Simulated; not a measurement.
# Li2Se, PBE: a self-consistent calculation at fixed positions

Program: an electronic-structure code (development build), plane waves with its own PAW datasets. The cell is a crystal's, with a point defect. It was generated, and needn't be a real material.

## Input

Lengths are in Å, energies in eV and positions fractional. Keys for the starting density, mixing and convergence are left out.

```yaml
crystal:
  lattice:
    - [0.048029, 2.980685, 3.211633]
    - [3.022718, 0.098936, 3.160727]
    - [2.964223, 2.871283, 0.15743]
  atoms:
    - { symbol: Li, position: [0.262659, 0.245783, 0.221985] }
    - { symbol: Se, position: [0.77496, 0.752597, 0.704178] }
    - { symbol: Li, position: [0.013834, 0.009492, 0.005336] }
kpoints:
  mp_grid: { grid: [5, 5, 5], shift: [0.5, 0.0, 0.0] }
magnetization:
  spin_polarized: false
scf:
  occupations: { method: fermi_dirac }
  lower_state_search: "off"
hamiltonian:
  pseudopotentials: { kind: paw }
  xc: pbe
basis:
  ecutwfc: 420
```

## Result

- Free energy: -5881.5469 eV per cell, -1960.5156 eV per atom (its zero depends on the PAW datasets)
- Energy extrapolated to zero smearing: -5881.5469 eV per cell
- Valence electrons: 22
- k-points at the start of the run: 63
- Spin: not polarised

Electrons near each atom are the smooth valence density's integral over a sphere (radii in Å: Li 1.40, Se 1.40). The spheres may overlap, only waves up to 11 Å⁻¹ are summed, and the values aren't ionic charges.

| Atom | Electrons |
|---|---|
| Li 1 | 2.49 |
| Se 2 | 15.07 |
| Li 3 | 2.98 |

Long-wave Fourier components of the smooth valence density, as its integral over the cell times exp(-iG·r), in electrons:

| h k l | d, Å | Re | Im |
|---|---|---|---|
| 1 1 1 | 3.554 | 3.13 | -10.5 |
| 1 0 0 | 3.484 | 3.71 | 9.73 |
| 0 1 0 | 3.402 | 2.20 | 9.78 |
| 0 0 1 | 3.317 | -1.07 | 9.21 |
| 1 1 0 | 3.100 | -11.0 | 1.74 |
| 0 1 1 | 2.968 | -10.3 | -3.46 |
| 1 0 1 | 2.871 | -10.4 | -1.78 |
| 2 1 1 | 2.184 | 11.5 | -0.71 |
| 1 2 1 | 2.183 | 11.4 | 0.68 |
| 1 0 -1 | 2.107 | 10.3 | -3.96 |
| 1 -1 0 | 2.069 | 10.9 | -1.32 |
| 1 1 2 | 2.058 | 10.2 | 3.23 |
| 0 1 -1 | 2.037 | 10.5 | -2.61 |
| 2 2 1 | 1.905 | 1.88 | 5.40 |

This state isn't known to be the ground state.
